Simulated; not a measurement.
# Mn4P, LDA: a self-consistent calculation at fixed positions

Program: an electronic-structure code (development build), plane waves with its own PAW datasets. The system is an isolated atom, molecule or cluster in a periodic box.

## Input

Lengths are in Å, energies in eV and positions fractional. Keys for the starting density, mixing and convergence are left out.

```yaml
crystal:
  lattice:
    - [12.588365, 0.0, 0.0]
    - [0.0, 13.74836, 0.0]
    - [0.0, 0.0, 13.109762]
  atoms:
    - { symbol: Mn, position: [0.528146924, 0.358207795, 0.544009498], spin: 4.5 }
    - { symbol: Mn, position: [0.391215984, 0.56488561, 0.375656673], spin: 4.5 }
    - { symbol: P, position: [0.456802362, 0.527416411, 0.543342068] }
    - { symbol: Mn, position: [0.608784016, 0.537783204, 0.437500158], spin: 4.5 }
    - { symbol: Mn, position: [0.581812563, 0.641792205, 0.624343327], spin: 4.5 }
kpoints:
  mp_grid: { grid: [1, 1, 1], shift: [0.0, 0.0, 0.0] }
magnetization:
  spin_polarized: true
scf:
  occupations: { method: cold, width: 0.0926 }
hamiltonian:
  pseudopotentials: { kind: paw }
  xc: lda
basis:
  ecutwfc: 420
```

## Result

- Free energy: -16075.0007 eV per cell, -3215.0001 eV per atom (its zero depends on the PAW datasets)
- Energy extrapolated to zero smearing: -16075.0058 eV per cell
- Valence electrons: 65
- k-points at the start of the run: 1
- Spin: collinear
- Total spin moment of the cell: about 0.9 μB

Electrons near each atom are the smooth valence density's integral over a sphere (radii in Å: Mn 1.40, P 1.39). The spheres may overlap, only waves up to 11 Å⁻¹ are summed, and the values aren't ionic charges. The spin moments are the program's own, from other spheres that don't overlap.

| Atom | Electrons | Spin moment, μB |
|---|---|---|
| Mn 1 | 13.75 | 4.20 |
| Mn 2 | 13.82 | 4.03 |
| P 3 | 4.54 | 0.03 |
| Mn 4 | 13.96 | -3.71 |
| Mn 5 | 13.82 | -4.07 |

Long-wave Fourier components of the smooth valence density, as its integral over the cell times exp(-iG·r), in electrons:

| h k l | d, Å | Re | Im |
|---|---|---|---|
| 0 1 0 | 13.748 | -50.9 | 10.1 |
| 0 0 1 | 13.110 | -52.9 | -0.27 |
| 1 0 0 | 12.588 | -54.3 | 8.48 |
| 0 1 1 | 9.488 | 41.7 | -0.61 |
| 0 1 -1 | 9.488 | 41.3 | -9.62 |
| 1 1 0 | 9.284 | 40.1 | -11.8 |
| 1 -1 0 | 9.284 | 43.8 | 1.28 |
| 1 0 1 | 9.080 | 36.4 | -9.85 |
| 1 0 -1 | 9.080 | 52.6 | -6.47 |
| 1 1 1 | 7.577 | -27.8 | 1.11 |
| 1 1 -1 | 7.577 | -38.7 | 15.2 |
| 1 -1 1 | 7.577 | -30.1 | 5.70 |
| 1 -1 -1 | 7.577 | -41.2 | 0.38 |
| 0 2 0 | 6.874 | 19.9 | -17.7 |

This state isn't known to be the ground state.
